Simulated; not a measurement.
# O5NBa2Co2, PBE: a self-consistent calculation at fixed positions

Program: an electronic-structure code (development build), plane waves with its own PAW datasets. The cell is a crystal's, with a point defect. It was generated, and needn't be a real material.

## Input

Lengths are in Å, energies in eV and positions fractional. Keys for the starting density, mixing and convergence are left out.

```yaml
crystal:
  lattice:
    - [2.73969, 4.733458, -0.008944]
    - [-2.738003, 4.732484, -0.01839]
    - [0.008145, -0.013607, 4.752885]
  atoms:
    - { symbol: O, position: [0.82375, 0.819599, 0.264824] }
    - { symbol: O, position: [0.162186, 0.65952, 0.759499] }
    - { symbol: O, position: [0.314041, 0.838866, 0.250428] }
    - { symbol: "N", position: [0.15802, 0.171574, 0.75246] }
    - { symbol: O, position: [0.831358, 0.335236, 0.26122] }
    - { symbol: O, position: [0.668703, 0.160574, 0.744592] }
    - { symbol: Ba, position: [0.32042, 0.330911, 0.254599] }
    - { symbol: Ba, position: [0.669938, 0.655361, 0.744792] }
    - { symbol: Co, position: [0.015396, 0.98941, 0.001516] }
    - { symbol: Co, position: [0.992013, 0.010479, 0.503414] }
kpoints:
  mp_grid: { grid: [4, 4, 4], shift: [0.5, 0.0, 0.5] }
magnetization:
  spin_polarized: false
scf:
  occupations: { method: fermi_dirac, width: 0.0151 }
  lower_state_search: "off"
hamiltonian:
  pseudopotentials: { kind: paw }
  xc: pbe
total_charge: -1
basis:
  ecutwfc: 420
```

## Result

- Free energy: -25361.8205 eV per cell, -2536.1821 eV per atom (its zero depends on the PAW datasets)
- Energy extrapolated to zero smearing: -25361.8166 eV per cell
- Valence electrons: 90
- k-points at the start of the run: 32
- Spin: not polarised

Electrons near each atom are the smooth valence density's integral over a sphere (radii in Å: O 0.95, N 1.02, Ba 1.40, Co 1.39). The spheres may overlap, only waves up to 11 Å⁻¹ are summed, and the values aren't ionic charges.

| Atom | Electrons |
|---|---|
| O 1 | 5.62 |
| O 2 | 5.63 |
| O 3 | 5.68 |
| N 4 | 4.73 |
| O 5 | 5.64 |
| O 6 | 5.64 |
| Ba 7 | 7.49 |
| Ba 8 | 7.49 |
| Co 9 | 17.73 |
| Co 10 | 17.80 |

Long-wave Fourier components of the smooth valence density, as its integral over the cell times exp(-iG·r), in electrons:

| h k l | d, Å | Re | Im |
|---|---|---|---|
| 0 0 1 | 4.753 | -1.08 | -0.88 |
| 1 0 0 | 4.742 | 29.2 | 0.23 |
| 0 1 0 | 4.740 | 27.2 | 0.72 |
| 1 1 0 | 4.733 | 28.2 | -0.19 |
| 0 1 -1 | 3.366 | -0.56 | 2.47 |
| 1 1 -1 | 3.363 | 2.66 | -1.31 |
| 1 0 1 | 3.357 | -0.44 | -3.53 |
| 1 0 -1 | 3.357 | 0.39 | -2.58 |
| 0 1 1 | 3.346 | 0.41 | 1.40 |
| 1 1 1 | 3.344 | -2.19 | 1.00 |
| 1 -1 0 | 2.739 | 19.8 | -0.94 |
| 2 1 0 | 2.735 | 21.9 | -2.13 |
| 1 2 0 | 2.734 | 22.0 | -0.86 |
| 1 -1 1 | 2.377 | -1.28 | -3.92 |

This state isn't known to be the ground state.
